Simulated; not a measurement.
# Cr2Al4O8, PBE: a self-consistent calculation at fixed positions

Program: an electronic-structure code (development build), plane waves with its own PAW datasets. The cell is a known structure type with other elements put in, at an estimated volume. It was generated, and needn't be a real material.

## Input

Lengths are in Å, energies in eV and positions fractional. Keys for the starting density, mixing and convergence are left out.

```yaml
crystal:
  lattice:
    - [0.0, 4.0372312, 4.0372312]
    - [4.0372312, 0.0, 4.0372312]
    - [4.0372312, 4.0372312, 0.0]
  atoms:
    - { symbol: Cr, position: [0.125, 0.125, 0.125], spin: 3.0 }
    - { symbol: Cr, position: [0.875, 0.875, 0.875], spin: -3.0 }
    - { symbol: Al, position: [0.5, 0.5, 0.5] }
    - { symbol: Al, position: [0.0, 0.5, 0.5] }
    - { symbol: Al, position: [0.5, 0.5, 0.0] }
    - { symbol: Al, position: [0.5, 0.0, 0.5] }
    - { symbol: O, position: [0.2645, 0.2645, 0.2645] }
    - { symbol: O, position: [0.2935, 0.7355, 0.7355] }
    - { symbol: O, position: [0.2645, 0.2645, 0.7065] }
    - { symbol: O, position: [0.7355, 0.2935, 0.7355] }
    - { symbol: O, position: [0.7065, 0.2645, 0.2645] }
    - { symbol: O, position: [0.7355, 0.7355, 0.7355] }
    - { symbol: O, position: [0.2645, 0.7065, 0.2645] }
    - { symbol: O, position: [0.7355, 0.7355, 0.2935] }
kpoints:
  mp_grid: { grid: [4, 4, 4], shift: [0.0, 0.0, 0.0] }
magnetization:
  spin_polarized: true
scf:
  occupations: { method: fermi_dirac, width: 0.0901 }
hamiltonian:
  pseudopotentials: { kind: paw }
  xc: pbe
basis:
  ecutwfc: 420
```

## Result

- Free energy: -13458.7456 eV per cell, -961.3390 eV per atom (its zero depends on the PAW datasets)
- Energy extrapolated to zero smearing: -13458.7028 eV per cell
- Valence electrons: 88
- k-points at the start of the run: 8
- Spin: collinear
- Total spin moment of the cell: about -8.0 μB

Electrons near each atom are the smooth valence density's integral over a sphere (radii in Å: Cr 1.40, Al 1.40, O 0.95). The spheres may overlap, only waves up to 11 Å⁻¹ are summed, and the values aren't ionic charges. The spin moments are the program's own, from other spheres that don't overlap.

| Atom | Electrons | Spin moment, μB |
|---|---|---|
| Cr 1 | 13.86 | -2.83 |
| Cr 2 | 13.86 | -2.83 |
| Al 3 | 3.92 | -0.01 |
| Al 4 | 3.92 | -0.01 |
| Al 5 | 3.92 | -0.01 |
| Al 6 | 3.92 | -0.01 |
| O 7 | 5.89 | -0.03 |
| O 8 | 5.89 | -0.03 |
| O 9 | 5.89 | -0.03 |
| O 10 | 5.89 | -0.03 |
| O 11 | 5.89 | -0.03 |
| O 12 | 5.89 | -0.03 |
| O 13 | 5.89 | -0.03 |
| O 14 | 5.89 | -0.03 |

Long-wave Fourier components of the smooth valence density, as its integral over the cell times exp(-iG·r), in electrons:

| h k l | d, Å | Re | Im |
|---|---|---|---|
| 0 0 1 | 4.662 | 7.61 | 0.00 |
| 0 1 0 | 4.662 | 7.61 | 0.00 |
| 1 0 0 | 4.662 | 7.61 | 0.00 |
| 1 1 1 | 4.662 | -7.61 | 0.00 |
| 0 1 -1 | 2.855 | 19.4 | 0.00 |
| 1 0 -1 | 2.855 | 19.4 | 0.00 |
| 1 1 2 | 2.855 | -19.4 | 0.00 |
| 1 2 1 | 2.855 | -19.4 | 0.00 |
| 1 -1 0 | 2.855 | 19.4 | 0.00 |
| 2 1 1 | 2.855 | -19.4 | 0.00 |
| 0 1 2 | 2.434 | -10.2 | 0.00 |
| 0 2 1 | 2.434 | -10.2 | 0.00 |
| 1 0 2 | 2.434 | -10.2 | 0.00 |
| 1 2 2 | 2.434 | -10.2 | 0.00 |

This state isn't known to be the ground state.
